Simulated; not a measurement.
# Ag3As3Yb3, r2SCAN +U: a self-consistent calculation at fixed positions

Program: an electronic-structure code (development build), plane waves with its own PAW datasets. The cell is a known structure type with other elements put in, at an estimated volume. It was generated, and needn't be a real material.

## Input

Lengths are in Å, energies in eV and positions fractional. Keys for the starting density, mixing and convergence are left out.

```yaml
crystal:
  lattice:
    - [2.31825885, 4.01533762, 0.0]
    - [-2.31825885, 4.01533762, 0.0]
    - [0.0, 0.0, 10.5202107]
  atoms:
    - { symbol: Ag, position: [0.3333, 0.3334, 0.1849] }
    - { symbol: Ag, position: [0.3334, 0.3333, 0.8151] }
    - { symbol: As, position: [0.3333, 0.3334, 0.5] }
    - { symbol: Yb, position: [0.0, 0.0, 0.33333] }
    - { symbol: Yb, position: [0.0, 0.0, 0.66667] }
    - { symbol: Yb, position: [0.0, 0.0, 0.0] }
    - { symbol: Ag, position: [0.6667, 0.6666, 0.5] }
    - { symbol: As, position: [0.6667, 0.6666, 0.14605] }
    - { symbol: As, position: [0.6666, 0.6667, 0.85395] }
kpoints:
  mp_grid: { grid: [5, 5, 2], shift: [0.0, 0.0, 0.5] }
magnetization:
  spin_polarized: true
scf:
  occupations: { method: gaussian, width: 0.2062 }
hamiltonian:
  pseudopotentials: { kind: paw }
  xc: r2scan
  hubbard:
    projectors: all-electron-ortho-atomic
    sites: [{ species: Yb, l: f, u_eff: 4.15 }]
basis:
  ecutwfc: 500
```

## Result

- Free energy: -78828.5386 eV per cell, -8758.7265 eV per atom (its zero depends on the PAW datasets)
- Energy extrapolated to zero smearing: -78828.4950 eV per cell
- Valence electrons: 174
- k-points at the start of the run: 25
- Spin: collinear, with every site's spin moment under 0.01 μB

Electrons near each atom are the smooth valence density's integral over a sphere (radii in Å: Ag 1.40, As 1.40, Yb 1.40). The spheres may overlap, only waves up to 11 Å⁻¹ are summed, and the values aren't ionic charges.

| Atom | Electrons |
|---|---|
| Ag 1 | 18.13 |
| Ag 2 | 18.13 |
| As 3 | 14.12 |
| Yb 4 | 22.09 |
| Yb 5 | 22.09 |
| Yb 6 | 22.11 |
| Ag 7 | 18.16 |
| As 8 | 14.10 |
| As 9 | 14.10 |

Long-wave Fourier components of the smooth valence density, as its integral over the cell times exp(-iG·r), in electrons:

| h k l | d, Å | Re | Im |
|---|---|---|---|
| 0 0 1 | 10.520 | -0.64 | 0.00 |
| 0 0 2 | 5.260 | 0.11 | 0.00 |
| 0 1 0 | 4.015 | 16.7 | -2.62 |
| 1 0 0 | 4.015 | 16.7 | -2.62 |
| 1 1 0 | 4.015 | 16.7 | 2.62 |
| 0 1 1 | 3.751 | 0.27 | -0.43 |
| 0 1 -1 | 3.751 | 0.27 | -0.46 |
| 1 0 1 | 3.751 | 0.26 | -0.46 |
| 1 0 -1 | 3.751 | 0.26 | -0.43 |
| 1 1 1 | 3.751 | 0.26 | 0.45 |
| 1 1 -1 | 3.751 | 0.26 | 0.45 |
| 0 0 3 | 3.507 | -17.9 | 0.00 |
| 0 1 2 | 3.192 | -0.07 | 13.2 |
| 0 1 -2 | 3.192 | -0.07 | 13.2 |

This state isn't known to be the ground state.
